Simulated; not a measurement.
# TmF3Rb, PBE +U with spin-orbit coupling: a self-consistent calculation at fixed positions

Program: an electronic-structure code (development build), plane waves with its own PAW datasets. The cell is a known structure type with other elements put in, at an estimated volume. It was generated, and needn't be a real material.

## Input

Lengths are in Å, energies in eV and positions fractional. Keys for the starting density, mixing and convergence are left out.

```yaml
crystal:
  lattice:
    - [4.7865203, 0.0, 0.0]
    - [0.0, 4.7865203, 0.0]
    - [0.0, 0.0, 4.7865203]
  atoms:
    - { symbol: Tm, position: [0.0, 0.0, 0.0] }
    - { symbol: F, position: [0.5, 0.0, 0.0] }
    - { symbol: F, position: [0.0, 0.5, 0.0] }
    - { symbol: F, position: [0.0, 0.0, 0.5] }
    - { symbol: Rb, position: [0.5, 0.5, 0.5] }
kpoints:
  mp_grid: { grid: [4, 4, 4], shift: [0.5, 0.5, 0.5] }
magnetization:
  noncollinear: true
  spin_orbit: true
scf:
  occupations: { method: fermi_dirac, width: 0.0778 }
hamiltonian:
  pseudopotentials: { kind: paw_fr }
  xc: pbe
  hubbard:
    projectors: all-electron-ortho-atomic
    sites: [{ species: Tm, l: f, u_eff: 2.75 }]
basis:
  ecutwfc: 420
```

## Result

- Free energy: -18626.7273 eV per cell, -3725.3455 eV per atom (its zero depends on the PAW datasets)
- Energy extrapolated to zero smearing: -18626.6726 eV per cell
- Valence electrons: 53
- k-points at the start of the run: 32 (the crystal's symmetry wasn't imposed)
- Spin: spinor wavefunctions, with every site's spin moment under 0.01 μB

Electrons near each atom are the smooth valence density's integral over a sphere (radii in Å: Tm 1.40, F 0.96, Rb 1.40). The spheres may overlap, only waves up to 11 Å⁻¹ are summed, and the values aren't ionic charges.

| Atom | Electrons |
|---|---|
| Tm 1 | 20.85 |
| F 2 | 6.68 |
| F 3 | 6.68 |
| F 4 | 6.68 |
| Rb 5 | 7.42 |

Eigenvalues of the Hubbard occupation matrices (spin and orbital together):

- Tm 1 4f: 0.39 0.39 1.00 1.00 1.00 1.00 1.00 1.00 1.00 1.00 1.00 1.00 1.00 1.00

Long-wave Fourier components of the smooth valence density, as its integral over the cell times exp(-iG·r), in electrons:

| h k l | d, Å | Re | Im |
|---|---|---|---|
| 0 0 1 | 4.787 | 19.4 | 0.00 |
| 0 1 0 | 4.787 | 19.4 | 0.00 |
| 1 0 0 | 4.787 | 19.4 | 0.00 |
| 0 1 1 | 3.385 | 15.8 | 0.00 |
| 0 1 -1 | 3.385 | 15.8 | 0.00 |
| 1 0 1 | 3.385 | 15.8 | 0.00 |
| 1 0 -1 | 3.385 | 15.8 | 0.00 |
| 1 1 0 | 3.385 | 15.8 | 0.00 |
| 1 -1 0 | 3.385 | 15.8 | 0.00 |
| 1 1 1 | 2.764 | -4.41 | 0.00 |
| 1 1 -1 | 2.764 | -4.41 | 0.00 |
| 1 -1 1 | 2.764 | -4.41 | 0.00 |
| 1 -1 -1 | 2.764 | -4.41 | 0.00 |
| 0 0 2 | 2.393 | 30.9 | 0.00 |

A later search on this cell and these settings reached a state 153 meV per atom lower, so the state above isn't the ground state. An open f shell has many self-consistent states, and a run often ends in a higher one.
